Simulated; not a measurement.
# ZnPtC6N6, r2SCAN: a self-consistent calculation at fixed positions

Program: an electronic-structure code (development build), plane waves with its own PAW datasets. The cell is strained, with displaced atoms. It was generated, and needn't be a real material.

## Input

Lengths are in Å, energies in eV and positions fractional. Keys for the starting density, mixing and convergence are left out.

```yaml
crystal:
  lattice:
    - [0.02671102, 5.17282249, 5.20884396]
    - [5.18758795, -0.00142909, 5.23698408]
    - [5.17504574, 5.1884204, 0.01111312]
  atoms:
    - { symbol: Zn, position: [0.50448627, 0.49234115, 0.49861643] }
    - { symbol: Pt, position: [0.99123483, 0.0005661, 0.00327245] }
    - { symbol: C, position: [0.19554771, 0.1934466, 0.80717597] }
    - { symbol: C, position: [0.81153996, 0.81414047, 0.18703058] }
    - { symbol: C, position: [0.80283262, 0.18786146, 0.19940454] }
    - { symbol: C, position: [0.19731754, 0.80350488, 0.80497214] }
    - { symbol: C, position: [0.19176896, 0.79955806, 0.20111786] }
    - { symbol: C, position: [0.81306506, 0.19122651, 0.80417817] }
    - { symbol: "N", position: [0.29784342, 0.29363052, 0.70438738] }
    - { symbol: "N", position: [0.69786116, 0.7023435, 0.2979506] }
    - { symbol: "N", position: [0.70217013, 0.30194415, 0.29615028] }
    - { symbol: "N", position: [0.30105856, 0.70186356, 0.70312815] }
    - { symbol: "N", position: [0.29823377, 0.70422772, 0.29315093] }
    - { symbol: "N", position: [0.70486272, 0.30398162, 0.69904965] }
kpoints:
  mp_grid: { grid: [3, 3, 3], shift: [0.5, 0.5, 0.5] }
magnetization:
  spin_polarized: false
scf:
  occupations: { method: fermi_dirac, width: 0.0283 }
  lower_state_search: "off"
hamiltonian:
  pseudopotentials: { kind: paw }
  xc: r2scan
basis:
  ecutwfc: 500
```

## Result

- Free energy: -19674.0683 eV per cell, -1405.2906 eV per atom (its zero depends on the PAW datasets)
- Energy extrapolated to zero smearing: -19674.0683 eV per cell
- Valence electrons: 84
- k-points at the start of the run: 14
- Spin: not polarised

Electrons near each atom are the smooth valence density's integral over a sphere (radii in Å: Zn 1.40, Pt 1.40, C 1.06, N 1.02). The spheres may overlap, only waves up to 11 Å⁻¹ are summed, and the values aren't ionic charges.

| Atom | Electrons |
|---|---|
| Zn 1 | 11.58 |
| Pt 2 | 17.91 |
| C 3 | 5.08 |
| C 4 | 4.71 |
| C 5 | 4.98 |
| C 6 | 5.12 |
| C 7 | 5.20 |
| C 8 | 4.95 |
| N 9 | 5.62 |
| N 10 | 5.30 |
| N 11 | 5.53 |
| N 12 | 5.63 |
| N 13 | 5.69 |
| N 14 | 5.49 |

Long-wave Fourier components of the smooth valence density, as its integral over the cell times exp(-iG·r), in electrons:

| h k l | d, Å | Re | Im |
|---|---|---|---|
| 0 1 0 | 6.008 | 3.81 | -0.40 |
| 1 1 1 | 6.005 | 4.18 | 0.16 |
| 0 0 1 | 5.988 | 3.76 | -0.47 |
| 1 0 0 | 5.964 | 3.69 | 1.04 |
| 1 1 0 | 5.217 | 43.7 | 0.73 |
| 1 0 1 | 5.181 | 43.4 | 0.23 |
| 0 1 1 | 5.168 | 43.5 | 0.30 |
| 1 2 1 | 3.686 | 14.1 | 0.95 |
| 0 1 -1 | 3.682 | 13.9 | 0.84 |
| 2 1 1 | 3.670 | 14.0 | 1.12 |
| 1 1 2 | 3.664 | 13.6 | 0.62 |
| 1 0 -1 | 3.658 | 13.9 | 0.41 |
| 1 -1 0 | 3.654 | 13.9 | 0.22 |
| 1 2 0 | 3.150 | 2.54 | 0.94 |

This state isn't known to be the ground state.
